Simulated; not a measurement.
# RhAgRb2F6, PBE: a self-consistent calculation at fixed positions

Program: an electronic-structure code (development build), plane waves with its own PAW datasets. The cell is a known structure type with other elements put in, at an estimated volume. It was generated, and needn't be a real material.

## Input

Lengths are in Å, energies in eV and positions fractional. Keys for the starting density, mixing and convergence are left out.

```yaml
crystal:
  lattice:
    - [0.0, 4.3214005, 4.3214005]
    - [4.3214005, 0.0, 4.3214005]
    - [4.3214005, 4.3214005, 0.0]
  atoms:
    - { symbol: Rh, position: [0.0, 0.0, 0.0], spin: 4.0 }
    - { symbol: Ag, position: [0.5, 0.5, 0.5] }
    - { symbol: Rb, position: [0.25, 0.25, 0.25] }
    - { symbol: Rb, position: [0.75, 0.75, 0.75] }
    - { symbol: F, position: [0.769588528, 0.230411472, 0.230411472] }
    - { symbol: F, position: [0.230411472, 0.769588528, 0.769588528] }
    - { symbol: F, position: [0.230411472, 0.769588528, 0.230411472] }
    - { symbol: F, position: [0.769588528, 0.230411472, 0.769588528] }
    - { symbol: F, position: [0.230411472, 0.230411472, 0.769588528] }
    - { symbol: F, position: [0.769588528, 0.769588528, 0.230411472] }
kpoints:
  mp_grid: { grid: [4, 4, 4], shift: [0.0, 0.0, 0.0] }
magnetization:
  spin_polarized: true
scf:
  occupations: { method: fermi_dirac, width: 0.0427 }
hamiltonian:
  pseudopotentials: { kind: paw }
  xc: pbe
basis:
  ecutwfc: 420
```

## Result

- Free energy: -25381.5894 eV per cell, -2538.1589 eV per atom (its zero depends on the PAW datasets)
- Energy extrapolated to zero smearing: -25381.5894 eV per cell
- Valence electrons: 96
- k-points at the start of the run: 8
- Spin: collinear, with every site's spin moment under 0.01 μB

Electrons near each atom are the smooth valence density's integral over a sphere (radii in Å: Rh 1.40, Ag 1.40, Rb 1.40, F 0.96). The spheres may overlap, only waves up to 11 Å⁻¹ are summed, and the values aren't ionic charges.

| Atom | Electrons |
|---|---|
| Rh 1 | 16.64 |
| Ag 2 | 17.87 |
| Rb 3 | 7.46 |
| Rb 4 | 7.46 |
| F 5 | 6.70 |
| F 6 | 6.70 |
| F 7 | 6.70 |
| F 8 | 6.70 |
| F 9 | 6.70 |
| F 10 | 6.70 |

Long-wave Fourier components of the smooth valence density, as its integral over the cell times exp(-iG·r), in electrons:

| h k l | d, Å | Re | Im |
|---|---|---|---|
| 0 0 1 | 4.990 | 2.62 | 0.00 |
| 0 1 0 | 4.990 | 2.62 | 0.00 |
| 1 0 0 | 4.990 | 2.62 | 0.00 |
| 1 1 1 | 4.990 | 2.62 | 0.00 |
| 0 1 1 | 4.321 | 29.6 | 0.00 |
| 1 0 1 | 4.321 | 29.6 | 0.00 |
| 1 1 0 | 4.321 | 29.6 | 0.00 |
| 0 1 -1 | 3.056 | 21.6 | 0.00 |
| 1 0 -1 | 3.056 | 21.6 | 0.00 |
| 1 1 2 | 3.056 | 21.6 | 0.00 |
| 1 2 1 | 3.056 | 21.6 | 0.00 |
| 1 -1 0 | 3.056 | 21.6 | 0.00 |
| 2 1 1 | 3.056 | 21.6 | 0.00 |
| 1 2 2 | 2.606 | -3.23 | 0.00 |

This state isn't known to be the ground state.
